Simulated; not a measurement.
# TlGd, r2SCAN0: a self-consistent calculation at fixed positions

Program: an electronic-structure code (development build), plane waves with its own PAW datasets. The cell is a known structure type with other elements put in, at an estimated volume. It was generated, and needn't be a real material.

## Input

Lengths are in Å, energies in eV and positions fractional. Keys for the starting density, mixing and convergence are left out.

```yaml
crystal:
  lattice:
    - [3.78905, 0.0, 0.0]
    - [0.0, 3.78905, 0.0]
    - [0.0, 0.0, 3.78905]
  atoms:
    - { symbol: Tl, position: [0.0, 0.0, 0.0] }
    - { symbol: Gd, position: [0.5, 0.5, 0.5], spin: 7.0 }
kpoints:
  mp_grid: { grid: [3, 3, 3], shift: [0, 0, 0] }
magnetization:
  spin_polarized: true
scf:
  occupations: { method: gaussian, width: 0.0125 }
hamiltonian:
  pseudopotentials: { kind: paw }
  xc: r2scan0
basis:
  ecutwfc: 500
```

## Result

The hybrid ran on the mesh above. Its free energy and density were then corrected to a 5×5×5 mesh, by adding the change that an r2SCAN run showed between the two meshes.

- Free energy: -20801.2323 eV per cell, -10400.6162 eV per atom (its zero depends on the PAW datasets)
- Valence electrons: 31
- k-points at the start of the run: 4
- Spin: collinear
- Total spin moment of the cell: about 7.2 μB

Electrons near each atom are the smooth valence density's integral over a sphere (radii in Å: Tl 1.40, Gd 1.40). The spheres may overlap, only waves up to 11 Å⁻¹ are summed, and the values aren't ionic charges. The spin moments are the program's own, from other spheres that don't overlap.

| Atom | Electrons | Spin moment, μB |
|---|---|---|
| Tl 1 | 11.46 | 0.06 |
| Gd 2 | 15.61 | 7.27 |

Long-wave Fourier components of the smooth valence density, as its integral over the cell times exp(-iG·r), in electrons:

| h k l | d, Å | Re | Im |
|---|---|---|---|
| 0 0 1 | 3.789 | -3.64 | 0.00 |
| 0 1 0 | 3.789 | -3.64 | 0.00 |
| 1 0 0 | 3.789 | -3.64 | 0.00 |
| 0 1 1 | 2.679 | 15.3 | 0.00 |
| 0 1 -1 | 2.679 | 15.3 | 0.00 |
| 1 0 1 | 2.679 | 15.3 | 0.00 |
| 1 0 -1 | 2.679 | 15.3 | 0.00 |
| 1 1 0 | 2.679 | 15.3 | 0.00 |
| 1 -1 0 | 2.679 | 15.3 | 0.00 |
| 1 1 1 | 2.188 | -3.07 | 0.00 |
| 1 1 -1 | 2.188 | -3.07 | 0.00 |
| 1 -1 1 | 2.188 | -3.07 | 0.00 |
| 1 -1 -1 | 2.188 | -3.07 | 0.00 |
| 0 0 2 | 1.895 | 9.40 | 0.00 |

This state isn't known to be the ground state.
